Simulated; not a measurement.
# O3LaNb, PBEsol with spin-orbit coupling: a self-consistent calculation at fixed positions

Program: an electronic-structure code (development build), plane waves with its own PAW datasets. The cell is a known structure type with other elements put in, then strained and with its atoms displaced. It was generated, and needn't be a real material.

## Input

Lengths are in Å, energies in eV and positions fractional. Keys for the starting density, mixing and convergence are left out.

```yaml
crystal:
  lattice:
    - [3.987887, -0.004678, 0.03687]
    - [-0.004678, 3.946077, -0.099906]
    - [0.03687, -0.099906, 4.190582]
  atoms:
    - { symbol: O, position: [0.520235, 0.492507, 0.974404] }
    - { symbol: O, position: [0.983142, 0.48921, 0.504285] }
    - { symbol: O, position: [0.511091, 0.029857, 0.493529] }
    - { symbol: La, position: [0.010787, 0.011922, 0.982799] }
    - { symbol: Nb, position: [0.517445, 0.486469, 0.482456], spin: 1, spin_axis: [0.0088, -0.02383, 0.99968] }
kpoints:
  mp_grid: { grid: [5, 5, 4], shift: [0.5, 0.0, 0.0] }
magnetization:
  noncollinear: true
  spin_orbit: true
scf:
  occupations: { method: fermi_dirac }
hamiltonian:
  pseudopotentials: { kind: paw_fr }
  xc: pbesol
basis:
  ecutwfc: 420
```

## Result

- Free energy: -12351.1595 eV per cell, -2470.2319 eV per atom (its zero depends on the PAW datasets)
- Energy extrapolated to zero smearing: -12351.1192 eV per cell
- Valence electrons: 42
- k-points at the start of the run: 100
- Spin: spinor wavefunctions, with every site's spin moment under 0.01 μB

Electrons near each atom are the smooth valence density's integral over a sphere (radii in Å: O 0.95, La 1.40, Nb 1.40). The spheres may overlap, only waves up to 11 Å⁻¹ are summed, and the values aren't ionic charges.

| Atom | Electrons |
|---|---|
| O 1 | 5.68 |
| O 2 | 5.77 |
| O 3 | 5.81 |
| La 4 | 8.18 |
| Nb 5 | 12.48 |

Long-wave Fourier components of the smooth valence density, as its integral over the cell times exp(-iG·r), in electrons:

| h k l | d, Å | Re | Im |
|---|---|---|---|
| 0 0 1 | 4.186 | -7.97 | 0.46 |
| 1 0 0 | 3.987 | -7.86 | 2.10 |
| 0 1 0 | 3.943 | -7.97 | -2.72 |
| 0 1 -1 | 2.943 | 6.20 | 1.05 |
| 1 0 1 | 2.913 | 6.03 | -0.47 |
| 1 0 -1 | 2.862 | 5.77 | -1.88 |
| 1 -1 0 | 2.806 | 5.40 | -2.61 |
| 0 1 1 | 2.802 | 5.55 | 1.26 |
| 1 1 0 | 2.801 | 5.69 | -0.66 |
| 1 -1 1 | 2.384 | 8.55 | 1.32 |
| 1 1 -1 | 2.352 | 8.10 | -1.16 |
| 1 1 1 | 2.304 | 8.16 | -0.45 |
| 1 -1 -1 | 2.281 | 8.17 | 0.56 |
| 0 0 2 | 2.093 | 15.1 | 2.36 |

This state isn't known to be the ground state.
